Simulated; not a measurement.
# Pd4Sb4Se4, PBE with spin-orbit coupling: a self-consistent calculation at fixed positions

Program: an electronic-structure code (development build), plane waves with its own PAW datasets. The cell is strained, with displaced atoms. It was generated, and needn't be a real material.

## Input

Lengths are in Å, energies in eV and positions fractional. Keys for the starting density, mixing and convergence are left out.

```yaml
crystal:
  lattice:
    - [6.120066, 0.009123, -0.010969]
    - [0.009123, 6.489249, 0.034776]
    - [-0.010969, 0.034776, 6.362128]
  atoms:
    - { symbol: Pd, position: [0.99978, 0.008519, 0.002451] }
    - { symbol: Pd, position: [0.499533, 0.98957, 0.493043] }
    - { symbol: Pd, position: [0.50402, 0.506167, 0.0079] }
    - { symbol: Pd, position: [0.991788, 0.471702, 0.500757] }
    - { symbol: Sb, position: [0.623728, 0.617199, 0.630229] }
    - { symbol: Sb, position: [0.863157, 0.36439, 0.123734] }
    - { symbol: Sb, position: [0.134542, 0.871557, 0.386289] }
    - { symbol: Sb, position: [0.380828, 0.13644, 0.885487] }
    - { symbol: Se, position: [0.384574, 0.383783, 0.379312] }
    - { symbol: Se, position: [0.120529, 0.600113, 0.873588] }
    - { symbol: Se, position: [0.891965, 0.123588, 0.616531] }
    - { symbol: Se, position: [0.612107, 0.881688, 0.10547] }
kpoints:
  mp_grid: { grid: [3, 3, 3], shift: [0.5, 0.0, 0.5] }
magnetization:
  noncollinear: true
  spin_orbit: true
scf:
  occupations: { method: fermi_dirac, width: 0.0121 }
hamiltonian:
  pseudopotentials: { kind: paw_fr }
  xc: pbe
basis:
  ecutwfc: 420
```

## Result

- Free energy: -75728.2257 eV per cell, -6310.6855 eV per atom (its zero depends on the PAW datasets)
- Energy extrapolated to zero smearing: -75728.2233 eV per cell
- Valence electrons: 196
- k-points at the start of the run: 14
- Spin: spinor wavefunctions, with every site's spin moment under 0.01 μB

Electrons near each atom are the smooth valence density's integral over a sphere (radii in Å: Pd 1.40, Sb 1.40, Se 1.40). The spheres may overlap, only waves up to 11 Å⁻¹ are summed, and the values aren't ionic charges.

| Atom | Electrons |
|---|---|
| Pd 1 | 17.41 |
| Pd 2 | 17.41 |
| Pd 3 | 17.57 |
| Pd 4 | 17.49 |
| Sb 5 | 13.14 |
| Sb 6 | 13.17 |
| Sb 7 | 13.13 |
| Sb 8 | 13.12 |
| Se 9 | 15.03 |
| Se 10 | 14.99 |
| Se 11 | 15.08 |
| Se 12 | 15.06 |

Long-wave Fourier components of the smooth valence density, as its integral over the cell times exp(-iG·r), in electrons:

| h k l | d, Å | Re | Im |
|---|---|---|---|
| 0 1 0 | 6.489 | -1.97 | -5.03 |
| 0 0 1 | 6.362 | 0.60 | -0.12 |
| 1 0 0 | 6.120 | -1.73 | 0.51 |
| 0 1 1 | 4.568 | -0.16 | 1.09 |
| 0 1 -1 | 4.518 | 0.60 | 4.91 |
| 1 1 0 | 4.459 | 1.70 | -3.72 |
| 1 -1 0 | 4.446 | -0.41 | 8.17 |
| 1 0 -1 | 4.418 | -2.66 | -4.65 |
| 1 0 1 | 4.403 | -2.79 | 7.72 |
| 1 -1 -1 | 3.661 | 21.7 | 0.38 |
| 1 1 1 | 3.660 | 16.5 | 2.11 |
| 1 1 -1 | 3.643 | 17.3 | 4.69 |
| 1 -1 1 | 3.627 | 18.7 | 0.22 |
| 0 2 0 | 3.244 | 52.2 | 4.15 |

This state isn't known to be the ground state.
